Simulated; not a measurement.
# N3BrCoBi2, a composed functional: a self-consistent calculation at fixed positions

Program: an electronic-structure code (development build), plane waves with its own PAW datasets. The cell is a crystal's, with a point defect. It was generated, and needn't be a real material.

## Input

Lengths are in Å, energies in eV and positions fractional. Keys for the starting density, mixing and convergence are left out.

```yaml
crystal:
  lattice:
    - [3.863444, -0.077377, 0.038559]
    - [-0.077377, 3.746646, 0.028035]
    - [0.09078, 0.066003, 8.946107]
  atoms:
    - { symbol: "N", position: [0.508365, 0.952098, 0.857132] }
    - { symbol: "N", position: [0.516071, 0.979333, 0.165373] }
    - { symbol: "N", position: [0.925257, 0.518313, 0.154495] }
    - { symbol: Br, position: [0.965068, 0.01433, 0.496025] }
    - { symbol: Co, position: [0.972928, 0.017401, 0.016731] }
    - { symbol: Bi, position: [0.535301, 0.518459, 0.724489] }
    - { symbol: Bi, position: [0.520626, 0.521375, 0.277765] }
kpoints:
  mp_grid: { grid: [5, 5, 2], shift: [0.0, 0.5, 0.5] }
magnetization:
  spin_polarized: false
scf:
  occupations: { method: cold, width: 0.0296 }
  lower_state_search: "off"
hamiltonian:
  pseudopotentials: { kind: paw }
  xc: { exchange: rpbe, correlation: pbe }
basis:
  ecutwfc: 420
```

## Result

- Free energy: -33892.8867 eV per cell, -4841.8410 eV per atom (its zero depends on the PAW datasets)
- Energy extrapolated to zero smearing: -33892.8868 eV per cell
- Valence electrons: 69
- k-points at the start of the run: 25
- Spin: not polarised

Electrons near each atom are the smooth valence density's integral over a sphere (radii in Å: N 1.02, Br 1.40, Co 1.39, Bi 1.40). The spheres may overlap, only waves up to 11 Å⁻¹ are summed, and the values aren't ionic charges.

| Atom | Electrons |
|---|---|
| N 1 | 4.69 |
| N 2 | 4.75 |
| N 3 | 4.80 |
| Br 4 | 6.10 |
| Co 5 | 16.09 |
| Bi 6 | 12.82 |
| Bi 7 | 13.35 |

Long-wave Fourier components of the smooth valence density, as its integral over the cell times exp(-iG·r), in electrons:

| h k l | d, Å | Re | Im |
|---|---|---|---|
| 0 0 1 | 8.944 | 13.4 | -6.22 |
| 0 0 2 | 4.472 | -5.86 | -6.03 |
| 1 0 0 | 3.860 | -6.02 | 9.03 |
| 0 1 0 | 3.744 | 2.44 | 2.62 |
| 1 0 1 | 3.571 | 11.2 | -1.67 |
| 1 0 -1 | 3.518 | 9.22 | 6.12 |
| 0 1 1 | 3.473 | 14.6 | 1.01 |
| 0 1 -1 | 3.435 | 14.7 | -1.52 |
| 0 0 3 | 2.981 | 6.94 | -3.71 |
| 1 0 2 | 2.952 | 32.5 | -6.50 |
| 1 0 -2 | 2.893 | 27.5 | 5.27 |
| 0 1 2 | 2.893 | 26.9 | -3.20 |
| 0 1 -2 | 2.849 | 27.7 | -4.36 |
| 1 -1 0 | 2.744 | 19.3 | 3.38 |

This state isn't known to be the ground state.
